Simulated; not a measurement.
# Cs2PbNaF6, a composed functional: a self-consistent calculation at fixed positions

Program: an electronic-structure code (development build), plane waves with its own PAW datasets. The cell is a known structure type with other elements put in, then strained and with its atoms displaced. It was generated, and needn't be a real material.

## Input

Lengths are in Å, energies in eV and positions fractional. Keys for the starting density, mixing and convergence are left out.

```yaml
crystal:
  lattice:
    - [0.012854, 4.566283, 4.592283]
    - [4.53621, 0.027533, 4.577604]
    - [4.556737, 4.572131, 0.007007]
  atoms:
    - { symbol: Cs, position: [0.249153, 0.243482, 0.259402] }
    - { symbol: Cs, position: [0.751274, 0.743408, 0.744928] }
    - { symbol: Pb, position: [0.990325, 0.018847, 0.991706] }
    - { symbol: Na, position: [0.49356, 0.498713, 0.504308] }
    - { symbol: F, position: [0.760878, 0.239845, 0.208242] }
    - { symbol: F, position: [0.245209, 0.775934, 0.237805] }
    - { symbol: F, position: [0.218638, 0.774503, 0.791887] }
    - { symbol: F, position: [0.772559, 0.217551, 0.789715] }
    - { symbol: F, position: [0.222969, 0.213149, 0.772885] }
    - { symbol: F, position: [0.759, 0.7752, 0.23502] }
kpoints:
  mp_grid: { grid: [4, 4, 4], shift: [0.0, 0.5, 0.5] }
magnetization:
  spin_polarized: false
scf:
  occupations: { method: fermi_dirac }
  lower_state_search: "off"
hamiltonian:
  pseudopotentials: { kind: paw }
  xc: { exchange: { rpw86: 0.18, rpbe: 0.82 }, correlation: pbe }
basis:
  ecutwfc: 420
```

## Result

- Free energy: -29674.6009 eV per cell, -2967.4601 eV per atom (its zero depends on the PAW datasets)
- Energy extrapolated to zero smearing: -29674.5520 eV per cell
- Valence electrons: 83
- k-points at the start of the run: 32
- Spin: not polarised

Electrons near each atom are the smooth valence density's integral over a sphere (radii in Å: Cs 1.40, Pb 1.40, Na 1.40, F 0.96). The spheres may overlap, only waves up to 11 Å⁻¹ are summed, and the values aren't ionic charges.

| Atom | Electrons |
|---|---|
| Cs 1 | 6.72 |
| Cs 2 | 6.71 |
| Pb 3 | 12.73 |
| Na 4 | 8.21 |
| F 5 | 6.76 |
| F 6 | 6.69 |
| F 7 | 6.75 |
| F 8 | 6.80 |
| F 9 | 6.77 |
| F 10 | 6.71 |

Long-wave Fourier components of the smooth valence density, as its integral over the cell times exp(-iG·r), in electrons:

| h k l | d, Å | Re | Im |
|---|---|---|---|
| 1 1 1 | 5.282 | 9.97 | -0.12 |
| 0 0 1 | 5.272 | 9.61 | 0.40 |
| 1 0 0 | 5.262 | 7.45 | 0.42 |
| 0 1 0 | 5.240 | 9.33 | -1.09 |
| 1 1 0 | 4.581 | 20.4 | -1.98 |
| 1 0 1 | 4.555 | 20.1 | 4.37 |
| 0 1 1 | 4.540 | 20.7 | -1.26 |
| 2 1 1 | 3.238 | 11.0 | 2.62 |
| 1 0 -1 | 3.228 | 11.4 | -0.61 |
| 1 1 2 | 3.228 | 12.1 | 3.02 |
| 0 1 -1 | 3.223 | 11.2 | -3.02 |
| 1 2 1 | 3.222 | 11.6 | -2.30 |
| 1 -1 0 | 3.204 | 10.8 | 1.17 |
| 2 2 1 | 2.763 | -2.76 | -1.58 |

This state isn't known to be the ground state.
